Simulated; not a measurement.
# Cu2Ce2Sn2, a composed functional: a self-consistent calculation at fixed positions

Program: an electronic-structure code (development build), plane waves with its own PAW datasets. The cell matches entry 1528232 of the Crystallography Open Database, at 1.006 times its volume per atom.

## Input

Lengths are in Å, energies in eV and positions fractional. Keys for the starting density, mixing and convergence are left out.

```yaml
crystal:
  lattice:
    - [2.296169, 3.977077, 0.0]
    - [-2.296169, 3.977077, 0.0]
    - [0.0, 0.0, 7.881025]
  atoms:
    - { symbol: Cu, position: [0.3333, 0.3334, 0.25] }
    - { symbol: Cu, position: [0.6666, 0.6667, 0.75] }
    - { symbol: Ce, position: [0.0, 0.0, 0.0] }
    - { symbol: Ce, position: [0.0, 0.0, 0.5] }
    - { symbol: Sn, position: [0.3333, 0.3334, 0.75] }
    - { symbol: Sn, position: [0.6666, 0.6667, 0.25] }
kpoints:
  mp_grid: { grid: [3, 3, 1], shift: [0, 0, 0] }
magnetization:
  spin_polarized: false
scf:
  occupations: { method: fermi_dirac }
hamiltonian:
  pseudopotentials: { kind: paw }
  xc:
    exchange: pbe
    correlation: pbe
    exx: { coeff: 0.463, omega: 0.273 }
basis:
  ecutwfc: 420
```

## Result

The hybrid ran on the mesh above. Its free energy and density were then corrected to a 5×5×3 mesh, by adding the change that a PBE run showed between the two meshes.

- Free energy: -38476.8126 eV per cell, -6412.8021 eV per atom (its zero depends on the PAW datasets)
- Valence electrons: 90
- k-points at the start of the run: 4
- Spin: not polarised

Electrons near each atom are the smooth valence density's integral over a sphere (radii in Å: Cu 1.40, Ce 1.40, Sn 1.40). The spheres may overlap, only waves up to 11 Å⁻¹ are summed, and the values aren't ionic charges.

| Atom | Electrons |
|---|---|
| Cu 1 | 18.50 |
| Cu 2 | 18.50 |
| Ce 3 | 9.07 |
| Ce 4 | 9.07 |
| Sn 5 | 12.48 |
| Sn 6 | 12.48 |

Long-wave Fourier components of the smooth valence density, as its integral over the cell times exp(-iG·r), in electrons:

| h k l | d, Å | Re | Im |
|---|---|---|---|
| 0 1 0 | 3.977 | -13.3 | 0.01 |
| 1 0 0 | 3.977 | -13.3 | -0.01 |
| 1 1 0 | 3.977 | -13.3 | 0.00 |
| 0 0 2 | 3.941 | -39.6 | 0.00 |
| 0 1 1 | 3.551 | -10.9 | 0.00 |
| 0 1 -1 | 3.551 | 10.9 | 0.00 |
| 1 0 1 | 3.551 | -10.9 | 0.00 |
| 1 0 -1 | 3.551 | 10.9 | 0.00 |
| 1 1 1 | 3.551 | 10.9 | 0.00 |
| 1 1 -1 | 3.551 | -10.9 | 0.00 |
| 0 1 2 | 2.799 | 29.3 | -0.01 |
| 0 1 -2 | 2.799 | 29.3 | -0.01 |
| 1 0 2 | 2.799 | 29.3 | 0.01 |
| 1 0 -2 | 2.799 | 29.3 | 0.01 |

This state isn't known to be the ground state.
